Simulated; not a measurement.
# Bi2Fe2O6, a composed functional: a self-consistent calculation at fixed positions

Program: an electronic-structure code (development build), plane waves with its own PAW datasets. The cell matches entry 2102913 of the Crystallography Open Database, at 0.968 times its volume per atom.

## Input

Lengths are in Å, energies in eV and positions fractional. Keys for the starting density, mixing and convergence are left out.

```yaml
crystal:
  lattice:
    - [2.76910853, 1.59874301, 4.59575296]
    - [-2.76910853, 1.59874301, 4.59575296]
    - [0.0, -3.19748602, 4.59575296]
  atoms:
    - { symbol: Bi, position: [0.0, 0.0, 0.0] }
    - { symbol: Bi, position: [0.5, 0.5, 0.5] }
    - { symbol: Fe, position: [0.22125, 0.22125, 0.22125] }
    - { symbol: Fe, position: [0.72125, 0.72125, 0.72125] }
    - { symbol: O, position: [0.40118, 0.52208, 0.93598] }
    - { symbol: O, position: [0.93598, 0.40118, 0.52208] }
    - { symbol: O, position: [0.52208, 0.93598, 0.40118] }
    - { symbol: O, position: [0.43598, 0.02208, 0.90118] }
    - { symbol: O, position: [0.02208, 0.90118, 0.43598] }
    - { symbol: O, position: [0.90118, 0.43598, 0.02208] }
kpoints:
  mp_grid: { grid: [4, 4, 4], shift: [0.5, 0.5, 0.5] }
magnetization:
  spin_polarized: false
scf:
  occupations: { method: fermi_dirac }
  lower_state_search: "off"
hamiltonian:
  pseudopotentials: { kind: paw }
  xc:
    exchange: { pbe: { weight: 1.0, kappa: 0.802, mu: 0.2305 } }
    correlation: lyp
basis:
  ecutwfc: 420
```

## Result

- Free energy: -37179.0973 eV per cell, -3717.9097 eV per atom (its zero depends on the PAW datasets)
- Energy extrapolated to zero smearing: -37178.9368 eV per cell
- Valence electrons: 98
- k-points at the start of the run: 10
- Spin: not polarised

Electrons near each atom are the smooth valence density's integral over a sphere (radii in Å: Bi 1.40, Fe 1.40, O 0.95). The spheres may overlap, only waves up to 11 Å⁻¹ are summed, and the values aren't ionic charges.

| Atom | Electrons |
|---|---|
| Bi 1 | 12.65 |
| Bi 2 | 12.65 |
| Fe 3 | 16.21 |
| Fe 4 | 16.21 |
| O 5 | 5.67 |
| O 6 | 5.67 |
| O 7 | 5.67 |
| O 8 | 5.67 |
| O 9 | 5.67 |
| O 10 | 5.67 |

Long-wave Fourier components of the smooth valence density, as its integral over the cell times exp(-iG·r), in electrons:

| h k l | d, Å | Re | Im |
|---|---|---|---|
| 1 1 0 | 3.937 | -10.4 | -15.7 |
| 1 0 1 | 3.937 | -10.4 | -15.7 |
| 0 1 1 | 3.937 | -10.4 | -15.7 |
| 2 1 1 | 2.799 | 26.4 | 8.35 |
| 1 2 1 | 2.799 | 26.4 | 8.35 |
| 1 1 2 | 2.799 | 26.4 | 8.35 |
| 1 0 -1 | 2.769 | 26.6 | 0.00 |
| 0 1 -1 | 2.769 | 26.6 | 0.00 |
| 1 -1 0 | 2.769 | 26.6 | 0.00 |
| 1 0 2 | 2.372 | 8.22 | -6.67 |
| 1 2 0 | 2.372 | -8.22 | 6.67 |
| 2 0 1 | 2.372 | -8.22 | 6.67 |
| 2 1 0 | 2.372 | 8.22 | -6.67 |
| 0 1 2 | 2.372 | -8.22 | 6.67 |

This state isn't known to be the ground state.
